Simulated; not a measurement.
# Ce4Pd4Sn4, PBE: a self-consistent calculation at fixed positions

Program: an electronic-structure code (development build), plane waves with its own PAW datasets. The cell matches entry 1527510 of the Crystallography Open Database, at 1.046 times its volume per atom.

## Input

Lengths are in Å, energies in eV and positions fractional. Keys for the starting density, mixing and convergence are left out.

```yaml
crystal:
  lattice:
    - [7.649573, 0.0, 0.0]
    - [0.0, 8.085264, 0.0]
    - [0.0, 0.0, 4.775654]
  atoms:
    - { symbol: Ce, position: [0.48789, 0.20123, 0.75] }
    - { symbol: Ce, position: [0.51211, 0.79877, 0.25] }
    - { symbol: Ce, position: [0.01211, 0.70123, 0.25] }
    - { symbol: Ce, position: [0.98789, 0.29877, 0.75] }
    - { symbol: Pd, position: [0.70069, 0.58502, 0.7559] }
    - { symbol: Pd, position: [0.29931, 0.41498, 0.2559] }
    - { symbol: Pd, position: [0.79931, 0.08502, 0.2559] }
    - { symbol: Pd, position: [0.20069, 0.91498, 0.7559] }
    - { symbol: Sn, position: [0.81342, 0.9132, 0.7533] }
    - { symbol: Sn, position: [0.18658, 0.0868, 0.2533] }
    - { symbol: Sn, position: [0.68658, 0.4132, 0.2533] }
    - { symbol: Sn, position: [0.31342, 0.5868, 0.7533] }
kpoints:
  mp_grid: { grid: [3, 3, 4], shift: [0.5, 0.5, 0.0] }
magnetization:
  spin_polarized: false
scf:
  occupations: { method: fermi_dirac }
  lower_state_search: "off"
hamiltonian:
  pseudopotentials: { kind: paw }
  xc: pbe
basis:
  ecutwfc: 420
```

## Result

- Free energy: -78300.6805 eV per cell, -6525.0567 eV per atom (its zero depends on the PAW datasets)
- Energy extrapolated to zero smearing: -78300.2172 eV per cell
- Valence electrons: 176
- k-points at the start of the run: 12
- Spin: not polarised

Electrons near each atom are the smooth valence density's integral over a sphere (radii in Å: Ce 1.40, Pd 1.40, Sn 1.40). The spheres may overlap, only waves up to 11 Å⁻¹ are summed, and the values aren't ionic charges.

| Atom | Electrons |
|---|---|
| Ce 1 | 9.26 |
| Ce 2 | 9.26 |
| Ce 3 | 9.26 |
| Ce 4 | 9.26 |
| Pd 5 | 17.27 |
| Pd 6 | 17.27 |
| Pd 7 | 17.27 |
| Pd 8 | 17.27 |
| Sn 9 | 12.36 |
| Sn 10 | 12.36 |
| Sn 11 | 12.36 |
| Sn 12 | 12.36 |

Long-wave Fourier components of the smooth valence density, as its integral over the cell times exp(-iG·r), in electrons:

| h k l | d, Å | Re | Im |
|---|---|---|---|
| 1 1 0 | 5.557 | 21.5 | 0.00 |
| 1 -1 0 | 5.557 | 21.5 | 0.00 |
| 0 1 1 | 4.112 | -23.9 | 1.52 |
| 0 1 -1 | 4.112 | 23.9 | 1.52 |
| 0 2 0 | 4.043 | 23.6 | 0.00 |
| 2 0 0 | 3.825 | -46.8 | 0.00 |
| 1 1 1 | 3.622 | 14.3 | -1.00 |
| 1 1 -1 | 3.622 | -14.3 | -1.00 |
| 1 -1 1 | 3.622 | 14.3 | -1.00 |
| 1 -1 -1 | 3.622 | -14.3 | -1.00 |
| 1 2 0 | 3.574 | 12.3 | 0.00 |
| 1 -2 0 | 3.574 | -12.3 | 0.00 |
| 2 1 0 | 3.457 | 4.89 | 0.00 |
| 2 -1 0 | 3.457 | -4.89 | 0.00 |

This state isn't known to be the ground state.
